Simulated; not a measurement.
# Er2Ta2O8, a composed functional: a self-consistent calculation at fixed positions

Program: an electronic-structure code (development build), plane waves with its own PAW datasets. The cell is a known structure type with other elements put in, then strained and with its atoms displaced. It was generated, and needn't be a real material.

## Input

Lengths are in Å, energies in eV and positions fractional. Keys for the starting density, mixing and convergence are left out.

```yaml
crystal:
  lattice:
    - [3.936155, -0.050882, 0.081958]
    - [2.062732, -7.299648, -0.166485]
    - [-0.117892, -0.16042, -5.610623]
  atoms:
    - { symbol: Er, position: [0.189875, 0.665557, 0.817727] }
    - { symbol: Er, position: [0.818066, 0.340832, 0.326577] }
    - { symbol: Ta, position: [0.40354, 0.175471, 0.79115] }
    - { symbol: Ta, position: [0.580663, 0.833517, 0.272265] }
    - { symbol: O, position: [0.31712, 0.394379, 0.577188] }
    - { symbol: O, position: [0.676917, 0.607319, 0.07786] }
    - { symbol: O, position: [0.344773, 0.32958, 0.040015] }
    - { symbol: O, position: [0.66698, 0.668413, 0.558582] }
    - { symbol: O, position: [0.481172, 0.063871, 0.447589] }
    - { symbol: O, position: [0.546913, 0.928777, 0.938046] }
    - { symbol: O, position: [0.941032, 0.165911, 0.767214] }
    - { symbol: O, position: [0.091957, 0.821644, 0.256315] }
kpoints:
  mp_grid: { grid: [5, 3, 3], shift: [0.5, 0.0, 0.0] }
magnetization:
  spin_polarized: false
scf:
  occupations: { method: fermi_dirac }
  lower_state_search: standard
hamiltonian:
  pseudopotentials: { kind: paw }
  xc: { exchange: r2scan, correlation: pbe }
basis:
  ecutwfc: 500
```

## Result

- Free energy: -48640.0075 eV per cell, -4053.3340 eV per atom (its zero depends on the PAW datasets)
- Energy extrapolated to zero smearing: -48639.6206 eV per cell
- Valence electrons: 118
- k-points at the start of the run: 23
- Spin: not polarised

Electrons near each atom are the smooth valence density's integral over a sphere (radii in Å: Er 1.40, Ta 1.40, O 0.95). The spheres may overlap, only waves up to 11 Å⁻¹ are summed, and the values aren't ionic charges.

| Atom | Electrons |
|---|---|
| Er 1 | 19.67 |
| Er 2 | 19.66 |
| Ta 3 | 12.25 |
| Ta 4 | 11.88 |
| O 5 | 5.78 |
| O 6 | 5.78 |
| O 7 | 5.81 |
| O 8 | 5.75 |
| O 9 | 5.77 |
| O 10 | 5.88 |
| O 11 | 5.86 |
| O 12 | 5.83 |

Long-wave Fourier components of the smooth valence density, as its integral over the cell times exp(-iG·r), in electrons:

| h k l | d, Å | Re | Im |
|---|---|---|---|
| 0 1 0 | 7.263 | -9.04 | 0.59 |
| 0 0 1 | 5.600 | 0.64 | 1.14 |
| 0 1 1 | 4.564 | -2.01 | 10.5 |
| 0 1 -1 | 4.316 | 4.33 | 10.2 |
| 1 1 0 | 3.823 | -3.94 | -0.95 |
| 1 0 0 | 3.769 | -11.5 | -0.95 |
| 0 2 0 | 3.632 | -24.8 | 0.80 |
| 1 0 -1 | 3.212 | -29.6 | -11.6 |
| 1 1 -1 | 3.197 | 24.0 | 9.31 |
| 0 2 1 | 3.131 | 36.6 | -9.46 |
| 1 1 1 | 3.119 | -23.9 | 9.32 |
| 1 2 0 | 3.095 | -20.9 | 2.11 |
| 1 0 1 | 3.049 | 26.3 | -11.0 |
| 1 -1 0 | 3.012 | -17.6 | 0.78 |

This state isn't known to be the ground state.
